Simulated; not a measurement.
# Ca4Au4Pb2, a composed functional: a self-consistent calculation at fixed positions

Program: an electronic-structure code (development build), plane waves with its own PAW datasets. The cell is a slab in vacuum. It was generated, and needn't be a real material.

## Input

Lengths are in Å, energies in eV and positions fractional. Keys for the starting density, mixing and convergence are left out.

```yaml
crystal:
  lattice:
    - [16.346433, 0.0, 0.0]
    - [0.22419, 7.831129, 0.0]
    - [0.0, 0.0, 14.110083]
  atoms:
    - { symbol: Ca, position: [0.300564, 0.197326, 0.071032] }
    - { symbol: Ca, position: [0.061049, 0.342142, 0.123201] }
    - { symbol: Ca, position: [0.973415, 0.847662, 0.123844] }
    - { symbol: Ca, position: [0.228284, 0.677359, 0.065471] }
    - { symbol: Au, position: [0.583247, 0.60892, 0.103828] }
    - { symbol: Au, position: [0.836353, 0.870622, 0.041822] }
    - { symbol: Au, position: [0.698667, 0.35904, 0.072502] }
    - { symbol: Au, position: [0.459877, 0.123701, 0.122081] }
    - { symbol: Pb, position: [0.630181, 0.997697, 0.08277] }
    - { symbol: Pb, position: [0.852707, 0.459459, 0.030061] }
kpoints:
  mp_grid: { grid: [2, 3, 1], shift: [0.5, 0.5, 0.0] }
magnetization:
  spin_polarized: false
scf:
  occupations: { method: fermi_dirac, width: 0.0379 }
  lower_state_search: "off"
hamiltonian:
  pseudopotentials: { kind: paw }
  xc: { exchange: r2scan, correlation: pbe }
basis:
  ecutwfc: 500
```

## Result

- Free energy: -83760.4417 eV per cell, -8376.0442 eV per atom (its zero depends on the PAW datasets)
- Energy extrapolated to zero smearing: -83760.4140 eV per cell
- Valence electrons: 144
- k-points at the start of the run: 3
- Spin: not polarised

Electrons near each atom are the smooth valence density's integral over a sphere (radii in Å: Ca 1.40, Au 1.40, Pb 1.40). The spheres may overlap, only waves up to 11 Å⁻¹ are summed, and the values aren't ionic charges.

| Atom | Electrons |
|---|---|
| Ca 1 | 8.28 |
| Ca 2 | 8.20 |
| Ca 3 | 8.38 |
| Ca 4 | 8.19 |
| Au 5 | 17.70 |
| Au 6 | 17.80 |
| Au 7 | 17.76 |
| Au 8 | 17.79 |
| Pb 9 | 11.80 |
| Pb 10 | 11.89 |

Long-wave Fourier components of the smooth valence density, as its integral over the cell times exp(-iG·r), in electrons:

| h k l | d, Å | Re | Im |
|---|---|---|---|
| 1 0 0 | 16.340 | -15.0 | 38.7 |
| 0 0 1 | 14.110 | 119 | -67.9 |
| 1 0 1 | 10.679 | 1.82 | 49.0 |
| 1 0 -1 | 10.679 | -22.1 | 22.2 |
| 2 0 0 | 8.170 | -3.11 | -2.62 |
| 0 1 0 | 7.831 | -0.69 | -5.65 |
| 1 1 0 | 7.142 | -15.1 | 7.68 |
| 2 0 1 | 7.070 | -18.5 | -9.55 |
| 2 0 -1 | 7.070 | -1.19 | 11.0 |
| 0 0 2 | 7.055 | 60.0 | -102 |
| 1 -1 0 | 6.984 | 1.32 | -22.1 |
| 0 1 1 | 6.847 | -7.40 | -5.49 |
| 0 1 -1 | 6.847 | 3.42 | -0.90 |
| 1 0 2 | 6.477 | 22.9 | 47.3 |

This state isn't known to be the ground state.
